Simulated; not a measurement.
# S8Tl2Na4, r2SCAN: a self-consistent calculation at fixed positions

Program: an electronic-structure code (development build), plane waves with its own PAW datasets. The cell is a known structure type with other elements put in, then strained and with its atoms displaced. It was generated, and needn't be a real material.

## Input

Lengths are in Å, energies in eV and positions fractional. Keys for the starting density, mixing and convergence are left out.

```yaml
crystal:
  lattice:
    - [-0.049829, 5.954698, 5.809683]
    - [5.228698, -0.00339, 5.763244]
    - [5.04668, 5.726241, 0.178628]
  atoms:
    - { symbol: S, position: [0.261519, 0.264399, 0.262962] }
    - { symbol: S, position: [0.281893, 0.747965, 0.727769] }
    - { symbol: S, position: [0.254575, 0.262133, 0.713217] }
    - { symbol: S, position: [0.733072, 0.291173, 0.74067] }
    - { symbol: S, position: [0.707832, 0.281633, 0.262655] }
    - { symbol: S, position: [0.738195, 0.740111, 0.724815] }
    - { symbol: S, position: [0.270861, 0.720639, 0.256563] }
    - { symbol: S, position: [0.743761, 0.730766, 0.287746] }
    - { symbol: Tl, position: [0.368854, 0.369269, 0.375109] }
    - { symbol: Tl, position: [0.630921, 0.631774, 0.624922] }
    - { symbol: Na, position: [0.984577, 0.000917, 0.016484] }
    - { symbol: Na, position: [0.502726, 0.005048, 0.996473] }
    - { symbol: Na, position: [0.00428, 0.006498, 0.503522] }
    - { symbol: Na, position: [0.998393, 0.503351, 0.002761] }
kpoints:
  mp_grid: { grid: [3, 3, 3], shift: [0.5, 0.5, 0.5] }
magnetization:
  spin_polarized: false
scf:
  occupations: { method: fermi_dirac }
  lower_state_search: "off"
hamiltonian:
  pseudopotentials: { kind: paw }
  xc: r2scan
basis:
  ecutwfc: 500
```

## Result

- Free energy: -36112.8426 eV per cell, -2579.4888 eV per atom (its zero depends on the PAW datasets)
- Energy extrapolated to zero smearing: -36112.5592 eV per cell
- Valence electrons: 110
- k-points at the start of the run: 14
- Spin: not polarised

Electrons near each atom are the smooth valence density's integral over a sphere (radii in Å: S 1.32, Tl 1.40, Na 1.40). The spheres may overlap, only waves up to 11 Å⁻¹ are summed, and the values aren't ionic charges.

| Atom | Electrons |
|---|---|
| S 1 | 5.48 |
| S 2 | 5.23 |
| S 3 | 5.48 |
| S 4 | 5.34 |
| S 5 | 5.28 |
| S 6 | 5.55 |
| S 7 | 5.25 |
| S 8 | 5.52 |
| Tl 9 | 12.23 |
| Tl 10 | 12.32 |
| Na 11 | 8.25 |
| Na 12 | 8.25 |
| Na 13 | 8.25 |
| Na 14 | 8.27 |

Long-wave Fourier components of the smooth valence density, as its integral over the cell times exp(-iG·r), in electrons:

| h k l | d, Å | Re | Im |
|---|---|---|---|
| 1 0 0 | 6.513 | -3.37 | 0.70 |
| 0 1 0 | 6.468 | -3.73 | -0.26 |
| 1 1 1 | 6.437 | 4.87 | 1.11 |
| 0 0 1 | 6.177 | -4.30 | -0.71 |
| 1 0 1 | 5.835 | -0.71 | 0.53 |
| 1 1 0 | 5.692 | -1.65 | -0.53 |
| 0 1 1 | 5.158 | -0.56 | 0.13 |
| 2 1 1 | 4.158 | -18.1 | 1.74 |
| 0 1 -1 | 3.996 | 17.6 | -0.74 |
| 1 -1 0 | 3.950 | 17.9 | -0.52 |
| 1 2 1 | 3.872 | -17.2 | 1.05 |
| 1 1 2 | 3.785 | -17.4 | -0.42 |
| 1 0 -1 | 3.775 | 17.0 | 1.47 |
| 2 0 1 | 3.542 | 28.7 | 0.98 |

This state isn't known to be the ground state.
